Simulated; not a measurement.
# Hf4O8, PBEsol: a self-consistent calculation at fixed positions

Program: an electronic-structure code (development build), plane waves with its own PAW datasets. The cell is strained, with displaced atoms. It was generated, and needn't be a real material.

## Input

Lengths are in Å, energies in eV and positions fractional. Keys for the starting density, mixing and convergence are left out.

```yaml
crystal:
  lattice:
    - [5.171253, -0.003103, -0.004394]
    - [-0.003124, 5.202715, 0.006501]
    - [-0.838764, 0.007116, 5.288955]
  atoms:
    - { symbol: Hf, position: [0.299189, 0.056914, 0.2228] }
    - { symbol: Hf, position: [0.722163, 0.574605, 0.283016] }
    - { symbol: Hf, position: [0.719524, 0.952698, 0.787425] }
    - { symbol: Hf, position: [0.28032, 0.455181, 0.712047] }
    - { symbol: O, position: [0.084234, 0.311691, 0.346363] }
    - { symbol: O, position: [0.912068, 0.831929, 0.14806] }
    - { symbol: O, position: [0.928819, 0.684092, 0.642524] }
    - { symbol: O, position: [0.076078, 0.173694, 0.825323] }
    - { symbol: O, position: [0.467667, 0.743761, 0.493197] }
    - { symbol: O, position: [0.540572, 0.245004, 0.993676] }
    - { symbol: O, position: [0.526881, 0.265564, 0.50461] }
    - { symbol: O, position: [0.461913, 0.757371, 0.00387] }
kpoints:
  mp_grid: { grid: [4, 4, 4], shift: [0.5, 0.0, 0.0] }
magnetization:
  spin_polarized: false
scf:
  occupations: { method: fermi_dirac }
  lower_state_search: "off"
hamiltonian:
  pseudopotentials: { kind: paw }
  xc: pbesol
basis:
  ecutwfc: 420
```

## Result

- Free energy: -66899.2806 eV per cell, -5574.9401 eV per atom (its zero depends on the PAW datasets)
- Energy extrapolated to zero smearing: -66899.2806 eV per cell
- Valence electrons: 152
- k-points at the start of the run: 32
- Spin: not polarised

Electrons near each atom are the smooth valence density's integral over a sphere (radii in Å: Hf 1.40, O 0.95). The spheres may overlap, only waves up to 11 Å⁻¹ are summed, and the values aren't ionic charges.

| Atom | Electrons |
|---|---|
| Hf 1 | 24.40 |
| Hf 2 | 24.55 |
| Hf 3 | 24.31 |
| Hf 4 | 24.40 |
| O 5 | 5.78 |
| O 6 | 5.83 |
| O 7 | 5.79 |
| O 8 | 5.76 |
| O 9 | 5.80 |
| O 10 | 5.77 |
| O 11 | 5.80 |
| O 12 | 5.80 |

Long-wave Fourier components of the smooth valence density, as its integral over the cell times exp(-iG·r), in electrons:

| h k l | d, Å | Re | Im |
|---|---|---|---|
| 0 0 1 | 5.288 | -1.66 | -0.17 |
| 0 1 0 | 5.203 | 1.51 | 2.38 |
| 1 0 0 | 5.107 | -20.9 | 0.55 |
| 1 0 -1 | 4.002 | -1.69 | 0.23 |
| 0 1 1 | 3.713 | 23.9 | -0.99 |
| 0 1 -1 | 3.704 | 19.1 | 0.95 |
| 1 -1 0 | 3.646 | 28.8 | 2.03 |
| 1 1 0 | 3.643 | -31.8 | 2.72 |
| 1 0 1 | 3.415 | -0.17 | 5.01 |
| 1 -1 -1 | 3.176 | 59.3 | 2.47 |
| 1 1 -1 | 3.168 | 62.2 | -5.71 |
| 1 1 1 | 2.856 | -55.7 | 7.18 |
| 1 -1 1 | 2.853 | -58.1 | -1.31 |
| 0 0 2 | 2.644 | -47.3 | 0.42 |

This state isn't known to be the ground state.
